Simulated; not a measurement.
# Ir4Dy4Si4, r2SCAN: a self-consistent calculation at fixed positions

Program: an electronic-structure code (development build), plane waves with its own PAW datasets. The cell is strained, with displaced atoms. It was generated, and needn't be a real material.

## Input

Lengths are in Å, energies in eV and positions fractional. Keys for the starting density, mixing and convergence are left out.

```yaml
crystal:
  lattice:
    - [6.749205, 0.012628, -0.003376]
    - [0.007768, 4.147382, -0.021996]
    - [-0.003684, -0.039022, 7.444296]
  atoms:
    - { symbol: Ir, position: [0.157318, 0.257525, 0.057193] }
    - { symbol: Ir, position: [0.324498, 0.746962, 0.557124] }
    - { symbol: Ir, position: [0.649232, 0.299436, 0.451391] }
    - { symbol: Ir, position: [0.855941, 0.73189, 0.944524] }
    - { symbol: Dy, position: [0.991521, 0.206334, 0.698644] }
    - { symbol: Dy, position: [0.486993, 0.7893, 0.201167] }
    - { symbol: Dy, position: [0.514343, 0.269142, 0.821186] }
    - { symbol: Dy, position: [0.029656, 0.707921, 0.333095] }
    - { symbol: Si, position: [0.271671, 0.307351, 0.355222] }
    - { symbol: Si, position: [0.242337, 0.686921, 0.849482] }
    - { symbol: Si, position: [0.732126, 0.235434, 0.124135] }
    - { symbol: Si, position: [0.737925, 0.71293, 0.627295] }
kpoints:
  mp_grid: { grid: [3, 4, 3], shift: [0.0, 0.5, 0.5] }
magnetization:
  spin_polarized: false
scf:
  occupations: { method: fermi_dirac, width: 0.0633 }
  lower_state_search: standard
hamiltonian:
  pseudopotentials: { kind: paw }
  xc: r2scan
basis:
  ecutwfc: 500
```

## Result

- Free energy: -92812.0627 eV per cell, -7734.3386 eV per atom (its zero depends on the PAW datasets)
- Energy extrapolated to zero smearing: -92811.8018 eV per cell
- Valence electrons: 164
- k-points at the start of the run: 18
- Spin: not polarised

Electrons near each atom are the smooth valence density's integral over a sphere (radii in Å: Ir 1.40, Dy 1.40, Si 1.40). The spheres may overlap, only waves up to 11 Å⁻¹ are summed, and the values aren't ionic charges.

| Atom | Electrons |
|---|---|
| Ir 1 | 16.11 |
| Ir 2 | 16.31 |
| Ir 3 | 16.21 |
| Ir 4 | 16.06 |
| Dy 5 | 18.08 |
| Dy 6 | 18.11 |
| Dy 7 | 18.09 |
| Dy 8 | 18.21 |
| Si 9 | 4.08 |
| Si 10 | 3.90 |
| Si 11 | 3.61 |
| Si 12 | 3.88 |

Long-wave Fourier components of the smooth valence density, as its integral over the cell times exp(-iG·r), in electrons:

| h k l | d, Å | Re | Im |
|---|---|---|---|
| 0 0 1 | 7.444 | -1.73 | 1.28 |
| 1 0 0 | 6.749 | 0.84 | -4.27 |
| 1 0 -1 | 5.002 | 9.97 | -1.48 |
| 1 0 1 | 4.998 | -2.43 | 5.34 |
| 0 1 0 | 4.147 | -6.12 | 0.12 |
| 0 0 2 | 3.722 | -3.84 | 5.41 |
| 0 1 -1 | 3.639 | -27.2 | -7.64 |
| 0 1 1 | 3.607 | 33.5 | -2.97 |
| 1 1 0 | 3.539 | 5.74 | 0.82 |
| 1 -1 0 | 3.527 | -6.56 | -4.34 |
| 2 0 0 | 3.375 | 30.3 | -5.18 |
| 1 0 -2 | 3.261 | 19.1 | 0.50 |
| 1 0 2 | 3.258 | -13.8 | 1.91 |
| 1 1 -1 | 3.208 | -31.5 | -9.33 |

This state isn't known to be the ground state.
